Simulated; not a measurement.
# Ge2Li2Al2, PBE: a self-consistent calculation at fixed positions

Program: an electronic-structure code (development build), plane waves with its own PAW datasets. The cell is strained, with displaced atoms. It was generated, and needn't be a real material.

## Input

Lengths are in Å, energies in eV and positions fractional. Keys for the starting density, mixing and convergence are left out.

```yaml
crystal:
  lattice:
    - [-2.954972, 5.98267, 3.064956]
    - [2.90495, 0.008375, 2.998184]
    - [2.925761, 2.982947, -0.012436]
  atoms:
    - { symbol: Ge, position: [0.248547, 0.771564, 0.497569] }
    - { symbol: Ge, position: [0.74974, 0.241662, 0.519266] }
    - { symbol: Li, position: [0.376669, 0.096169, 0.759141] }
    - { symbol: Li, position: [0.876432, 0.625079, 0.754769] }
    - { symbol: Al, position: [0.122239, 0.382531, 0.25397] }
    - { symbol: Al, position: [0.627244, 0.898873, 0.231079] }
kpoints:
  mp_grid: { grid: [3, 5, 5], shift: [0.0, 0.0, 0.0] }
magnetization:
  spin_polarized: false
scf:
  occupations: { method: tetrahedron }
  lower_state_search: "off"
hamiltonian:
  pseudopotentials: { kind: paw }
  xc: pbe
basis:
  ecutwfc: 420
```

## Result

- Free energy: -10075.9171 eV per cell, -1679.3195 eV per atom (its zero depends on the PAW datasets)
- Valence electrons: 40
- k-points at the start of the run: 38
- Spin: not polarised

Electrons near each atom are the smooth valence density's integral over a sphere (radii in Å: Ge 1.40, Li 1.40, Al 1.40). The spheres may overlap, only waves up to 11 Å⁻¹ are summed, and the values aren't ionic charges.

| Atom | Electrons |
|---|---|
| Ge 1 | 13.23 |
| Ge 2 | 13.26 |
| Li 3 | 2.95 |
| Li 4 | 2.98 |
| Al 5 | 2.14 |
| Al 6 | 2.13 |

Long-wave Fourier components of the smooth valence density, as the integral over the cell of the density times exp(-iG·r), in electrons:

| h k l | d, Å | Re | Im |
|---|---|---|---|
| 1 0 0 | 6.930 | 0.14 | 0.05 |
| 0 1 0 | 3.607 | 2.32 | 0.14 |
| 1 0 1 | 3.594 | -1.67 | 0.09 |
| 0 1 1 | 3.533 | -0.76 | 0.29 |
| 2 0 0 | 3.465 | -21.0 | 2.15 |
| 0 0 1 | 3.446 | -20.7 | 3.50 |
| 1 1 1 | 3.426 | -20.6 | -0.52 |
| 1 -1 0 | 3.414 | -21.3 | -3.37 |
| 1 1 0 | 3.021 | 14.8 | -0.92 |
| 2 0 1 | 2.985 | 14.7 | -0.63 |
| 1 -1 -1 | 2.928 | 14.6 | 2.09 |
| 2 1 1 | 2.753 | 0.15 | -0.24 |
| 1 0 -1 | 2.745 | 1.12 | 0.07 |
| 2 -1 0 | 2.708 | -1.59 | 0.10 |

This state isn't known to be the ground state.
